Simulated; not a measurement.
# Dy4C12, r2SCAN: a self-consistent calculation at fixed positions

Program: an electronic-structure code (development build), plane waves with its own PAW datasets. The cell is a slab in vacuum. It was generated, and needn't be a real material.

## Input

Lengths are in Å, energies in eV and positions fractional. Keys for the starting density, mixing and convergence are left out.

```yaml
crystal:
  lattice:
    - [6.138907, 0.0, 0.0]
    - [-0.198649, 6.543411, 0.0]
    - [0.0, 0.0, 14.930311]
  atoms:
    - { symbol: Dy, position: [0.371402, 0.25645, 0.154303] }
    - { symbol: Dy, position: [0.133657, 0.752175, 0.017083] }
    - { symbol: Dy, position: [0.885337, 0.260673, 0.258777] }
    - { symbol: Dy, position: [0.644681, 0.748634, 0.123972] }
    - { symbol: C, position: [0.526987, 0.250031, 0.022569] }
    - { symbol: C, position: [0.985865, 0.767584, 0.160533] }
    - { symbol: C, position: [0.031821, 0.25729, 0.116169] }
    - { symbol: C, position: [0.492888, 0.764861, 0.254359] }
    - { symbol: C, position: [0.182527, 0.079609, 0.243217] }
    - { symbol: C, position: [0.344181, 0.932876, 0.100661] }
    - { symbol: C, position: [0.673872, 0.439117, 0.173022] }
    - { symbol: C, position: [0.836718, 0.573234, 0.033471] }
    - { symbol: C, position: [0.834767, 0.935197, 0.037603] }
    - { symbol: C, position: [0.67469, 0.076197, 0.174787] }
    - { symbol: C, position: [0.341924, 0.568789, 0.104345] }
    - { symbol: C, position: [0.17868, 0.445998, 0.24215] }
kpoints:
  mp_grid: { grid: [3, 3, 1], shift: [0.0, 0.0, 0.0] }
magnetization:
  spin_polarized: false
scf:
  occupations: { method: fermi_dirac, width: 0.07 }
  lower_state_search: standard
hamiltonian:
  pseudopotentials: { kind: paw }
  xc: r2scan
basis:
  ecutwfc: 500
```

## Result

- Free energy: -45423.0349 eV per cell, -2838.9397 eV per atom (its zero depends on the PAW datasets)
- Energy extrapolated to zero smearing: -45422.8411 eV per cell
- Valence electrons: 128
- k-points at the start of the run: 5
- Spin: not polarised

Electrons near each atom are the smooth valence density's integral over a sphere (radii in Å: Dy 1.40, C 1.06). The spheres may overlap, only waves up to 11 Å⁻¹ are summed, and the values aren't ionic charges.

| Atom | Electrons |
|---|---|
| Dy 1 | 19.03 |
| Dy 2 | 18.47 |
| Dy 3 | 18.49 |
| Dy 4 | 19.06 |
| C 5 | 3.08 |
| C 6 | 3.26 |
| C 7 | 3.27 |
| C 8 | 3.09 |
| C 9 | 3.40 |
| C 10 | 3.49 |
| C 11 | 3.53 |
| C 12 | 3.40 |
| C 13 | 3.38 |
| C 14 | 3.47 |
| C 15 | 3.51 |
| C 16 | 3.38 |

Long-wave Fourier components of the smooth valence density, as its integral over the cell times exp(-iG·r), in electrons:

| h k l | d, Å | Re | Im |
|---|---|---|---|
| 0 0 1 | 14.930 | 70.0 | -83.1 |
| 0 0 2 | 7.465 | -10.9 | -62.0 |
| 0 1 0 | 6.543 | -1.54 | 0.09 |
| 1 0 0 | 6.136 | 1.27 | -0.22 |
| 0 1 1 | 5.993 | -16.9 | 21.4 |
| 0 1 -1 | 5.993 | 16.5 | 18.3 |
| 1 0 1 | 5.676 | 2.32 | -3.12 |
| 1 0 -1 | 5.676 | -9.01 | -9.63 |
| 0 0 3 | 4.977 | -15.7 | -8.63 |
| 0 1 2 | 4.921 | 7.74 | 38.1 |
| 0 1 -2 | 4.921 | -4.87 | 37.1 |
| 1 0 2 | 4.740 | 1.74 | 6.74 |
| 1 0 -2 | 4.740 | 3.19 | -29.6 |
| 1 -1 0 | 4.545 | 2.09 | -0.29 |

This state isn't known to be the ground state.
